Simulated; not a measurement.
# Mg10Se10, PBE: a self-consistent calculation at fixed positions

Program: an electronic-structure code (development build), plane waves with its own PAW datasets. The cell is a slab in vacuum. It was generated, and needn't be a real material.

## Input

Lengths are in Å, energies in eV and positions fractional. Keys for the starting density, mixing and convergence are left out.

```yaml
crystal:
  lattice:
    - [3.90513, 0.0, 0.0]
    - [2.04707, -3.376304, 0.0]
    - [0.0, 0.0, 41.395742]
  atoms:
    - { symbol: Mg, position: [0.030734, 0.107349, 0.018395] }
    - { symbol: Mg, position: [0.472052, 0.376232, 0.095496] }
    - { symbol: Mg, position: [0.821743, 0.69324, 0.171257] }
    - { symbol: Mg, position: [0.130329, 0.078293, 0.253734] }
    - { symbol: Mg, position: [0.508918, 0.313062, 0.324155] }
    - { symbol: Mg, position: [0.865562, 0.613847, 0.399547] }
    - { symbol: Mg, position: [0.191808, 0.007772, 0.480629] }
    - { symbol: Mg, position: [0.543061, 0.38179, 0.554388] }
    - { symbol: Mg, position: [0.886353, 0.622032, 0.630499] }
    - { symbol: Mg, position: [0.210743, 0.977027, 0.704431] }
    - { symbol: Se, position: [0.73744, 0.745309, 0.059763] }
    - { symbol: Se, position: [0.153587, 0.048898, 0.135247] }
    - { symbol: Se, position: [0.502998, 0.365074, 0.211126] }
    - { symbol: Se, position: [0.870558, 0.700329, 0.284577] }
    - { symbol: Se, position: [0.1898, 0.00675, 0.359567] }
    - { symbol: Se, position: [0.544536, 0.326461, 0.440885] }
    - { symbol: Se, position: [0.940404, 0.595495, 0.516331] }
    - { symbol: Se, position: [0.190097, 0.024972, 0.590693] }
    - { symbol: Se, position: [0.600844, 0.255245, 0.667521] }
    - { symbol: Se, position: [0.912018, 0.608957, 0.748504] }
kpoints:
  mp_grid: { grid: [5, 5, 1], shift: [0.5, 0.0, 0.0] }
magnetization:
  spin_polarized: false
scf:
  occupations: { method: fermi_dirac }
  lower_state_search: "off"
hamiltonian:
  pseudopotentials: { kind: paw }
  xc: pbe
basis:
  ecutwfc: 420
```

## Result

- Free energy: -73949.3425 eV per cell, -3697.4671 eV per atom (its zero depends on the PAW datasets)
- Energy extrapolated to zero smearing: -73949.2781 eV per cell
- Valence electrons: 260
- k-points at the start of the run: 13
- Spin: not polarised

Electrons near each atom are the smooth valence density's integral over a sphere (radii in Å: Mg 1.40, Se 1.40). The spheres may overlap, only waves up to 11 Å⁻¹ are summed, and the values aren't ionic charges.

| Atom | Electrons |
|---|---|
| Mg 1 | 8.66 |
| Mg 2 | 8.89 |
| Mg 3 | 8.86 |
| Mg 4 | 8.97 |
| Mg 5 | 8.94 |
| Mg 6 | 8.80 |
| Mg 7 | 8.90 |
| Mg 8 | 8.97 |
| Mg 9 | 8.88 |
| Mg 10 | 8.83 |
| Se 11 | 15.13 |
| Se 12 | 15.16 |
| Se 13 | 15.11 |
| Se 14 | 15.26 |
| Se 15 | 15.16 |
| Se 16 | 15.10 |
| Se 17 | 15.21 |
| Se 18 | 15.18 |
| Se 19 | 15.17 |
| Se 20 | 14.69 |

Long-wave Fourier components of the smooth valence density, as its integral over the cell times exp(-iG·r), in electrons:

| h k l | d, Å | Re | Im |
|---|---|---|---|
| 0 0 1 | 41.396 | -55.4 | -48.3 |
| 0 0 2 | 20.698 | -8.78 | -53.6 |
| 0 0 3 | 13.799 | 14.2 | -21.1 |
| 0 0 4 | 10.349 | 5.37 | -5.99 |
| 0 0 5 | 8.279 | -13.4 | -3.44 |
| 0 0 6 | 6.899 | -6.44 | -11.2 |
| 0 0 7 | 5.914 | 0.59 | -12.5 |
| 0 0 8 | 5.175 | 4.23 | -6.18 |
| 0 0 9 | 4.599 | -2.39 | -1.02 |
| 0 0 10 | 4.140 | -14.1 | 2.77 |
| 0 0 11 | 3.763 | -4.62 | -8.83 |
| 0 0 12 | 3.450 | 7.40 | -14.5 |
| 1 1 0 | 3.421 | -8.42 | -9.96 |
| 1 1 1 | 3.410 | -2.53 | -7.22 |

This state isn't known to be the ground state.
